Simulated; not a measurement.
# Y2O2Cl2, r2SCAN: a self-consistent calculation at fixed positions

Program: an electronic-structure code (development build), plane waves with its own PAW datasets. The cell matches entry 9009190 of the Crystallography Open Database, at 1.040 times its volume per atom.

## Input

Lengths are in Å, energies in eV and positions fractional. Keys for the starting density, mixing and convergence are left out.

```yaml
crystal:
  lattice:
    - [3.95441, 0.0, 0.0]
    - [0.0, 3.95441, 0.0]
    - [0.0, 0.0, 6.683895]
  atoms:
    - { symbol: "Y", position: [0.0, 0.5, 0.18] }
    - { symbol: "Y", position: [0.5, 0.0, 0.82] }
    - { symbol: O, position: [0.0, 0.0, 0.0] }
    - { symbol: O, position: [0.5, 0.5, 0.0] }
    - { symbol: Cl, position: [0.0, 0.5, 0.64] }
    - { symbol: Cl, position: [0.5, 0.0, 0.36] }
kpoints:
  mp_grid: { grid: [5, 5, 3], shift: [0.5, 0.5, 0.5] }
magnetization:
  spin_polarized: false
scf:
  occupations: { method: gaussian, width: 0.0467 }
  lower_state_search: "off"
hamiltonian:
  pseudopotentials: { kind: paw }
  xc: r2scan
basis:
  ecutwfc: 500
```

## Result

- Free energy: -11038.7434 eV per cell, -1839.7906 eV per atom (its zero depends on the PAW datasets)
- Energy extrapolated to zero smearing: -11038.7434 eV per cell
- Valence electrons: 48
- k-points at the start of the run: 12
- Spin: not polarised

Electrons near each atom are the smooth valence density's integral over a sphere (radii in Å: Y 1.40, O 0.95, Cl 1.28). The spheres may overlap, only waves up to 11 Å⁻¹ are summed, and the values aren't ionic charges.

| Atom | Electrons |
|---|---|
| Y 1 | 8.80 |
| Y 2 | 8.80 |
| O 3 | 5.75 |
| O 4 | 5.75 |
| Cl 5 | 6.28 |
| Cl 6 | 6.28 |

Long-wave Fourier components of the smooth valence density, as its integral over the cell times exp(-iG·r), in electrons:

| h k l | d, Å | Re | Im |
|---|---|---|---|
| 0 0 1 | 6.684 | 11.5 | 0.00 |
| 0 1 1 | 3.403 | 0.00 | 4.32 |
| 0 1 -1 | 3.403 | 0.00 | -4.32 |
| 1 0 1 | 3.403 | 0.00 | -4.32 |
| 1 0 -1 | 3.403 | 0.00 | 4.32 |
| 0 0 2 | 3.342 | 0.98 | 0.00 |
| 1 1 0 | 2.796 | -7.21 | 0.00 |
| 1 -1 0 | 2.796 | -7.21 | 0.00 |
| 1 1 1 | 2.580 | 8.04 | 0.00 |
| 1 1 -1 | 2.580 | 8.04 | 0.00 |
| 1 -1 1 | 2.580 | 8.04 | 0.00 |
| 1 -1 -1 | 2.580 | 8.04 | 0.00 |
| 0 1 2 | 2.553 | 0.00 | 11.9 |
| 0 1 -2 | 2.553 | 0.00 | -11.9 |

This state isn't known to be the ground state.
